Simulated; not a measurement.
# Ba3Gd4O9, r2SCAN: a self-consistent calculation at fixed positions

Program: an electronic-structure code (development build), plane waves with its own PAW datasets. The cell is a known structure type with other elements put in, at an estimated volume. It was generated, and needn't be a real material.

## Input

Lengths are in Å, energies in eV and positions fractional. Keys for the starting density, mixing and convergence are left out.

```yaml
crystal:
  lattice:
    - [6.24384908, 0.0, 0.0]
    - [-3.12192454, 5.40733643, 0.0]
    - [0.0, -3.60488726, 8.56315671]
  atoms:
    - { symbol: Ba, position: [0.0, 0.0, 0.0] }
    - { symbol: Ba, position: [0.1691, 0.3382, 0.5073] }
    - { symbol: Ba, position: [0.5853, 0.1706, 0.7559] }
    - { symbol: Gd, position: [0.4404, 0.8808, 0.3212] }
    - { symbol: Gd, position: [0.876, 0.752, 0.628] }
    - { symbol: Gd, position: [0.7443, 0.4886, 0.2329] }
    - { symbol: Gd, position: [0.3154, 0.6308, 0.9462] }
    - { symbol: O, position: [0.179, 0.214, 0.783] }
    - { symbol: O, position: [0.569, 0.748, 0.783] }
    - { symbol: O, position: [0.035, 0.604, 0.783] }
    - { symbol: O, position: [0.119, 0.739, 0.45] }
    - { symbol: O, position: [0.711, 0.83, 0.45] }
    - { symbol: O, position: [0.62, 0.331, 0.45] }
    - { symbol: O, position: [0.078, 0.494, 0.126] }
    - { symbol: O, position: [0.632, 0.71, 0.126] }
    - { symbol: O, position: [0.416, 0.048, 0.126] }
kpoints:
  mp_grid: { grid: [4, 4, 2], shift: [0.0, 0.0, 0.5] }
magnetization:
  spin_polarized: false
scf:
  occupations: { method: fermi_dirac, width: 0.0101 }
  lower_state_search: standard
hamiltonian:
  pseudopotentials: { kind: paw }
  xc: r2scan
basis:
  ecutwfc: 500
```

## Result

- Free energy: -60390.2107 eV per cell, -3774.3882 eV per atom (its zero depends on the PAW datasets)
- Energy extrapolated to zero smearing: -60390.2095 eV per cell
- Valence electrons: 156
- k-points at the start of the run: 16
- Spin: not polarised

Electrons near each atom are the smooth valence density's integral over a sphere (radii in Å: Ba 1.40, Gd 1.40, O 0.95). The spheres may overlap, only waves up to 11 Å⁻¹ are summed, and the values aren't ionic charges.

| Atom | Electrons |
|---|---|
| Ba 1 | 7.44 |
| Ba 2 | 7.33 |
| Ba 3 | 7.35 |
| Gd 4 | 15.90 |
| Gd 5 | 15.96 |
| Gd 6 | 15.83 |
| Gd 7 | 16.01 |
| O 8 | 5.68 |
| O 9 | 5.68 |
| O 10 | 5.68 |
| O 11 | 5.68 |
| O 12 | 5.68 |
| O 13 | 5.68 |
| O 14 | 5.67 |
| O 15 | 5.67 |
| O 16 | 5.67 |

Long-wave Fourier components of the smooth valence density, as its integral over the cell times exp(-iG·r), in electrons:

| h k l | d, Å | Re | Im |
|---|---|---|---|
| 0 0 1 | 8.563 | -1.64 | -5.75 |
| 0 1 -1 | 5.291 | -7.54 | -3.88 |
| 1 0 0 | 5.291 | -7.54 | 3.88 |
| 1 -1 0 | 5.291 | -7.54 | -3.88 |
| 0 1 0 | 4.984 | -12.5 | 35.2 |
| 1 0 -1 | 4.984 | -12.5 | -35.2 |
| 1 -1 1 | 4.984 | -12.5 | 35.2 |
| 0 0 2 | 4.282 | -7.73 | 2.24 |
| 1 0 1 | 4.136 | 3.77 | 1.42 |
| 1 -1 -1 | 4.136 | 3.77 | -1.42 |
| 0 1 -2 | 4.136 | 3.77 | -1.42 |
| 0 1 1 | 3.725 | -7.07 | 0.08 |
| 1 0 -2 | 3.725 | -7.07 | -0.08 |
| 1 -1 2 | 3.725 | -7.07 | 0.08 |

This state isn't known to be the ground state.
